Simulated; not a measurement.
# Al2B2O6, a composed functional: a self-consistent calculation at fixed positions

Program: an electronic-structure code (development build), plane waves with its own PAW datasets. The cell matches entry 9011181 of the Crystallography Open Database, at 1.039 times its volume per atom.

## Input

Lengths are in Å, energies in eV and positions fractional. Keys for the starting density, mixing and convergence are left out.

```yaml
crystal:
  lattice:
    - [4.521158, 0.0, 0.0]
    - [-2.260579, 3.915444, 0.0]
    - [-2.260579, 1.305148, 4.640543]
  atoms:
    - { symbol: Al, position: [0.0, 0.0, 0.0] }
    - { symbol: Al, position: [0.5, 0.5, 0.5] }
    - { symbol: B, position: [0.25, 0.75, 0.75] }
    - { symbol: B, position: [0.75, 0.25, 0.25] }
    - { symbol: O, position: [0.94095, 0.75, 0.75] }
    - { symbol: O, position: [0.25, 0.44095, 0.75] }
    - { symbol: O, position: [0.55905, 0.05905, 0.75] }
    - { symbol: O, position: [0.05905, 0.25, 0.25] }
    - { symbol: O, position: [0.75, 0.55905, 0.25] }
    - { symbol: O, position: [0.44095, 0.94095, 0.25] }
kpoints:
  mp_grid: { grid: [5, 5, 4], shift: [0.5, 0.5, 0.5] }
magnetization:
  spin_polarized: false
scf:
  occupations: { method: cold, width: 0.0177 }
  lower_state_search: "off"
hamiltonian:
  pseudopotentials: { kind: paw }
  xc:
    exchange: { pbe: { weight: 1.0, kappa: 1.172, mu: 0.2749 } }
    correlation: pbe
basis:
  ecutwfc: 420
```

## Result

- Free energy: -4864.0045 eV per cell, -486.4004 eV per atom (its zero depends on the PAW datasets)
- Energy extrapolated to zero smearing: -4864.0045 eV per cell
- Valence electrons: 48
- k-points at the start of the run: 30
- Spin: not polarised

Electrons near each atom are the smooth valence density's integral over a sphere (radii in Å: Al 1.40, B 1.15, O 0.95). The spheres may overlap, only waves up to 11 Å⁻¹ are summed, and the values aren't ionic charges.

| Atom | Electrons |
|---|---|
| Al 1 | 3.29 |
| Al 2 | 3.29 |
| B 3 | 5.07 |
| B 4 | 5.07 |
| O 5 | 5.98 |
| O 6 | 5.98 |
| O 7 | 5.98 |
| O 8 | 5.98 |
| O 9 | 5.98 |
| O 10 | 5.98 |

Long-wave Fourier components of the smooth valence density, as its integral over the cell times exp(-iG·r), in electrons:

| h k l | d, Å | Re | Im |
|---|---|---|---|
| 0 1 1 | 3.413 | -4.10 | 0.00 |
| 1 0 -1 | 3.413 | -4.10 | 0.00 |
| 1 -1 0 | 3.413 | -4.10 | 0.00 |
| 0 1 -1 | 2.601 | 4.39 | 0.00 |
| 1 0 1 | 2.601 | 4.39 | 0.00 |
| 1 -1 -2 | 2.601 | 4.39 | 0.00 |
| 0 0 2 | 2.320 | -23.7 | 0.00 |
| 1 1 0 | 2.261 | -9.22 | 0.00 |
| 1 -2 -1 | 2.261 | -9.22 | 0.00 |
| 2 -1 -1 | 2.261 | -9.22 | 0.00 |
| 1 1 1 | 2.032 | -16.1 | 0.00 |
| 1 1 -1 | 2.032 | 16.1 | 0.00 |
| 1 -2 0 | 2.032 | -16.1 | 0.00 |
| 1 -2 -2 | 2.032 | 16.1 | 0.00 |

This state isn't known to be the ground state.
